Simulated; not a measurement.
# Mn2As2Rb2, r2SCAN: a self-consistent calculation at fixed positions

Program: an electronic-structure code (development build), plane waves with its own PAW datasets. The cell is a known structure type with other elements put in, then strained and with its atoms displaced. It was generated, and needn't be a real material.

## Input

Lengths are in Å, energies in eV and positions fractional. Keys for the starting density, mixing and convergence are left out.

```yaml
crystal:
  lattice:
    - [4.445225, 0.018461, -0.002908]
    - [0.018461, 4.441157, -0.004315]
    - [-0.005423, -0.008046, 8.246158]
  atoms:
    - { symbol: Mn, position: [0.96171, 0.971133, 0.022127] }
    - { symbol: Mn, position: [0.563166, 0.518502, 0.982563] }
    - { symbol: As, position: [0.059046, 0.494781, 0.184416] }
    - { symbol: As, position: [0.486502, 0.006077, 0.915577] }
    - { symbol: Rb, position: [0.984484, 0.490446, 0.639278] }
    - { symbol: Rb, position: [0.502201, 0.961117, 0.396771] }
kpoints:
  mp_grid: { grid: [4, 4, 3], shift: [0.5, 0.5, 0.0] }
magnetization:
  spin_polarized: false
scf:
  occupations: { method: gaussian, width: 0.0683 }
  lower_state_search: "off"
hamiltonian:
  pseudopotentials: { kind: paw }
  xc: r2scan
basis:
  ecutwfc: 500
```

## Result

- Free energy: -24090.8500 eV per cell, -4015.1417 eV per atom (its zero depends on the PAW datasets)
- Energy extrapolated to zero smearing: -24090.8432 eV per cell
- Valence electrons: 78
- k-points at the start of the run: 24
- Spin: not polarised

Electrons near each atom are the smooth valence density's integral over a sphere (radii in Å: Mn 1.40, As 1.40, Rb 1.40). The spheres may overlap, only waves up to 11 Å⁻¹ are summed, and the values aren't ionic charges.

| Atom | Electrons |
|---|---|
| Mn 1 | 14.45 |
| Mn 2 | 14.47 |
| As 3 | 13.99 |
| As 4 | 14.44 |
| Rb 5 | 7.47 |
| Rb 6 | 7.47 |

Long-wave Fourier components of the smooth valence density, as the integral over the cell of the density times exp(-iG·r), in electrons:

| h k l | d, Å | Re | Im |
|---|---|---|---|
| 0 0 1 | 8.246 | 34.9 | -5.00 |
| 1 0 0 | 4.445 | -0.18 | 3.02 |
| 0 1 0 | 4.441 | -0.39 | 3.97 |
| 0 0 2 | 4.123 | 21.4 | 1.04 |
| 1 0 -1 | 3.915 | -0.45 | 15.9 |
| 0 1 -1 | 3.913 | 3.50 | -4.17 |
| 1 0 1 | 3.911 | -8.18 | -6.80 |
| 0 1 1 | 3.907 | 5.62 | 8.50 |
| 1 1 0 | 3.155 | -9.86 | 0.46 |
| 1 -1 0 | 3.129 | -7.54 | 1.50 |
| 1 0 -2 | 3.025 | -11.1 | 37.0 |
| 0 1 -2 | 3.025 | 14.3 | -15.7 |
| 1 0 2 | 3.021 | -14.6 | -20.2 |
| 0 1 2 | 3.019 | 12.5 | 22.5 |

This state isn't known to be the ground state. Spin polarisation was switched off, and a magnetic state may lie much lower.
